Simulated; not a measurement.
# PLiS4Br, PBE: a self-consistent calculation at fixed positions

Program: an electronic-structure code (development build), plane waves with its own PAW datasets. The cell is a known structure type with other elements put in, then strained and with its atoms displaced. It was generated, and needn't be a real material.

## Input

Lengths are in Å, energies in eV and positions fractional. Keys for the starting density, mixing and convergence are left out.

```yaml
crystal:
  lattice:
    - [-0.030966, 6.234285, -0.074974]
    - [6.066962, -0.030966, 0.150831]
    - [2.90084, 3.159896, -4.626777]
  atoms:
    - { symbol: P, position: [0.70244, 0.210525, 0.528651] }
    - { symbol: Li, position: [0.495593, 0.480037, 0.01997] }
    - { symbol: S, position: [0.362077, 0.896914, 0.749448] }
    - { symbol: S, position: [0.072552, 0.108896, 0.284738] }
    - { symbol: S, position: [0.890186, 0.311952, 0.738529] }
    - { symbol: S, position: [0.636925, 0.550821, 0.274225] }
    - { symbol: Br, position: [0.99806, 0.010088, 0.007421] }
kpoints:
  mp_grid: { grid: [4, 4, 4], shift: [0.5, 0.5, 0.5] }
magnetization:
  spin_polarized: false
scf:
  occupations: { method: fermi_dirac, width: 0.0405 }
  lower_state_search: "off"
hamiltonian:
  pseudopotentials: { kind: paw }
  xc: pbe
basis:
  ecutwfc: 420
```

## Result

- Free energy: -7349.8352 eV per cell, -1049.9765 eV per atom (its zero depends on the PAW datasets)
- Energy extrapolated to zero smearing: -7349.8193 eV per cell
- Valence electrons: 39
- k-points at the start of the run: 32
- Spin: not polarised

Electrons near each atom are the smooth valence density's integral over a sphere (radii in Å: P 1.39, Li 1.40, S 1.32, Br 1.40). The spheres may overlap, only waves up to 11 Å⁻¹ are summed, and the values aren't ionic charges.

| Atom | Electrons |
|---|---|
| P 1 | 4.65 |
| Li 2 | 2.57 |
| S 3 | 5.33 |
| S 4 | 5.24 |
| S 5 | 5.21 |
| S 6 | 5.29 |
| Br 7 | 6.21 |

Long-wave Fourier components of the smooth valence density, as its integral over the cell times exp(-iG·r), in electrons:

| h k l | d, Å | Re | Im |
|---|---|---|---|
| 1 0 1 | 5.239 | 4.56 | -3.99 |
| 0 1 0 | 5.201 | 4.50 | -6.79 |
| 1 0 0 | 5.124 | 3.23 | 4.06 |
| 0 1 1 | 4.969 | 2.38 | 6.11 |
| 0 0 1 | 4.659 | 1.83 | 0.12 |
| 1 -1 0 | 4.365 | 3.58 | -0.18 |
| 1 1 1 | 4.325 | 3.67 | -2.01 |
| 1 -1 1 | 3.273 | 4.32 | -11.4 |
| 1 1 0 | 3.200 | 9.41 | -9.72 |
| 1 1 2 | 3.141 | 5.28 | 10.6 |
| 2 0 1 | 3.116 | -4.32 | 0.06 |
| 1 -1 -1 | 3.105 | 7.10 | 10.8 |
| 0 2 1 | 3.030 | -2.52 | -2.97 |
| 0 1 -1 | 2.822 | -0.03 | -0.54 |

This state isn't known to be the ground state.
